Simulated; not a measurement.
# Cl6HfCs2, a composed functional: a self-consistent calculation at fixed positions

Program: an electronic-structure code (development build), plane waves with its own PAW datasets. The cell is a known structure type with other elements put in, at an estimated volume. It was generated, and needn't be a real material.

## Input

Lengths are in Å, energies in eV and positions fractional. Keys for the starting density, mixing and convergence are left out.

```yaml
crystal:
  lattice:
    - [0.0, 5.291957, 5.291957]
    - [5.291957, 0.0, 5.291957]
    - [5.291957, 5.291957, 0.0]
  atoms:
    - { symbol: Cl, position: [0.7563, 0.2437, 0.2437] }
    - { symbol: Cl, position: [0.2437, 0.7563, 0.2437] }
    - { symbol: Cl, position: [0.2437, 0.7563, 0.7563] }
    - { symbol: Cl, position: [0.7563, 0.2437, 0.7563] }
    - { symbol: Cl, position: [0.2437, 0.2437, 0.7563] }
    - { symbol: Cl, position: [0.7563, 0.7563, 0.2437] }
    - { symbol: Hf, position: [0.0, 0.0, 0.0] }
    - { symbol: Cs, position: [0.25, 0.25, 0.25] }
    - { symbol: Cs, position: [0.75, 0.75, 0.75] }
kpoints:
  mp_grid: { grid: [3, 3, 3], shift: [0.0, 0.0, 0.0] }
magnetization:
  spin_polarized: false
scf:
  occupations: { method: fermi_dirac, width: 0.0299 }
  lower_state_search: "off"
hamiltonian:
  pseudopotentials: { kind: paw }
  xc: { exchange: { pbe: 0.53, rpbe: 0.47 }, correlation: pbe }
basis:
  ecutwfc: 420
```

## Result

- Free energy: -33583.2629 eV per cell, -3731.4737 eV per atom (its zero depends on the PAW datasets)
- Energy extrapolated to zero smearing: -33583.2629 eV per cell
- Valence electrons: 86
- k-points at the start of the run: 4
- Spin: not polarised

Electrons near each atom are the smooth valence density's integral over a sphere (radii in Å: Cl 1.28, Hf 1.40, Cs 1.40). The spheres may overlap, only waves up to 11 Å⁻¹ are summed, and the values aren't ionic charges.

| Atom | Electrons |
|---|---|
| Cl 1 | 6.21 |
| Cl 2 | 6.21 |
| Cl 3 | 6.21 |
| Cl 4 | 6.21 |
| Cl 5 | 6.21 |
| Cl 6 | 6.21 |
| Hf 7 | 23.63 |
| Cs 8 | 6.68 |
| Cs 9 | 6.68 |

Long-wave Fourier components of the smooth valence density, as its integral over the cell times exp(-iG·r), in electrons:

| h k l | d, Å | Re | Im |
|---|---|---|---|
| 0 0 1 | 6.111 | 24.3 | 0.00 |
| 0 1 0 | 6.111 | 24.3 | 0.00 |
| 1 0 0 | 6.111 | 24.3 | 0.00 |
| 1 1 1 | 6.111 | 24.3 | 0.00 |
| 0 1 1 | 5.292 | 21.4 | 0.00 |
| 1 0 1 | 5.292 | 21.4 | 0.00 |
| 1 1 0 | 5.292 | 21.4 | 0.00 |
| 0 1 -1 | 3.742 | 19.0 | 0.00 |
| 1 0 -1 | 3.742 | 19.0 | 0.00 |
| 1 1 2 | 3.742 | 19.0 | 0.00 |
| 1 2 1 | 3.742 | 19.0 | 0.00 |
| 1 -1 0 | 3.742 | 19.0 | 0.00 |
| 2 1 1 | 3.742 | 19.0 | 0.00 |
| 0 1 2 | 3.191 | 17.5 | 0.00 |

This state isn't known to be the ground state.
